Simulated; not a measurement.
# ReAg2Cl6, a composed functional: a self-consistent calculation at fixed positions

Program: an electronic-structure code (development build), plane waves with its own PAW datasets. The cell is strained, with displaced atoms. It was generated, and needn't be a real material.

## Input

Lengths are in Å, energies in eV and positions fractional. Keys for the starting density, mixing and convergence are left out.

```yaml
crystal:
  lattice:
    - [6.434124, 0.000554, 0.002462]
    - [-3.216582, 5.559059, 0.00351]
    - [-3.214813, 1.857479, 5.446267]
  atoms:
    - { symbol: Re, position: [0.501897, 0.469061, 0.484005] }
    - { symbol: Ag, position: [0.777969, 0.24671, 0.266442] }
    - { symbol: Ag, position: [0.261208, 0.684346, 0.794943] }
    - { symbol: Cl, position: [0.415533, 0.302111, 0.244726] }
    - { symbol: Cl, position: [0.77921, 0.850037, 0.272399] }
    - { symbol: Cl, position: [0.164722, 0.654876, 0.258214] }
    - { symbol: Cl, position: [0.68498, 0.736855, 0.78958] }
    - { symbol: Cl, position: [0.274659, 0.141174, 0.733067] }
    - { symbol: Cl, position: [0.89123, 0.378653, 0.725346] }
kpoints:
  mp_grid: { grid: [4, 4, 4], shift: [0.5, 0.0, 0.0] }
magnetization:
  spin_polarized: false
scf:
  occupations: { method: fermi_dirac, width: 0.0193 }
  lower_state_search: "off"
hamiltonian:
  pseudopotentials: { kind: paw }
  xc: { exchange: { b88: 0.54, pbe: 0.46 }, correlation: lyp }
basis:
  ecutwfc: 420
```

## Result

- Free energy: -32569.4296 eV per cell, -3618.8255 eV per atom (its zero depends on the PAW datasets)
- Energy extrapolated to zero smearing: -32569.4231 eV per cell
- Valence electrons: 95
- k-points at the start of the run: 32
- Spin: not polarised

Electrons near each atom are the smooth valence density's integral over a sphere (radii in Å: Re 1.40, Ag 1.40, Cl 1.28). The spheres may overlap, only waves up to 11 Å⁻¹ are summed, and the values aren't ionic charges.

| Atom | Electrons |
|---|---|
| Re 1 | 13.88 |
| Ag 2 | 17.94 |
| Ag 3 | 18.07 |
| Cl 4 | 6.57 |
| Cl 5 | 6.26 |
| Cl 6 | 6.22 |
| Cl 7 | 6.19 |
| Cl 8 | 6.29 |
| Cl 9 | 6.38 |

Long-wave Fourier components of the smooth valence density, as its integral over the cell times exp(-iG·r), in electrons:

| h k l | d, Å | Re | Im |
|---|---|---|---|
| 0 0 1 | 5.446 | -10.1 | -1.89 |
| 1 0 0 | 5.274 | -9.85 | 1.05 |
| 1 -1 -1 | 5.271 | -9.21 | 3.91 |
| 0 1 0 | 5.260 | -20.5 | -2.29 |
| 1 -1 0 | 4.601 | -11.7 | 5.51 |
| 0 1 1 | 4.600 | -14.5 | 4.52 |
| 1 0 -1 | 4.598 | -16.5 | -4.76 |
| 1 0 1 | 3.296 | 29.6 | -5.44 |
| 1 -1 -2 | 3.294 | 32.1 | -3.09 |
| 0 1 -1 | 3.289 | 27.7 | 11.6 |
| 2 -1 -1 | 3.217 | 24.9 | -6.84 |
| 1 1 0 | 3.212 | 25.2 | 6.49 |
| 1 -2 -1 | 3.211 | 19.5 | -13.7 |
| 0 1 2 | 2.819 | -9.00 | -2.94 |

This state isn't known to be the ground state.
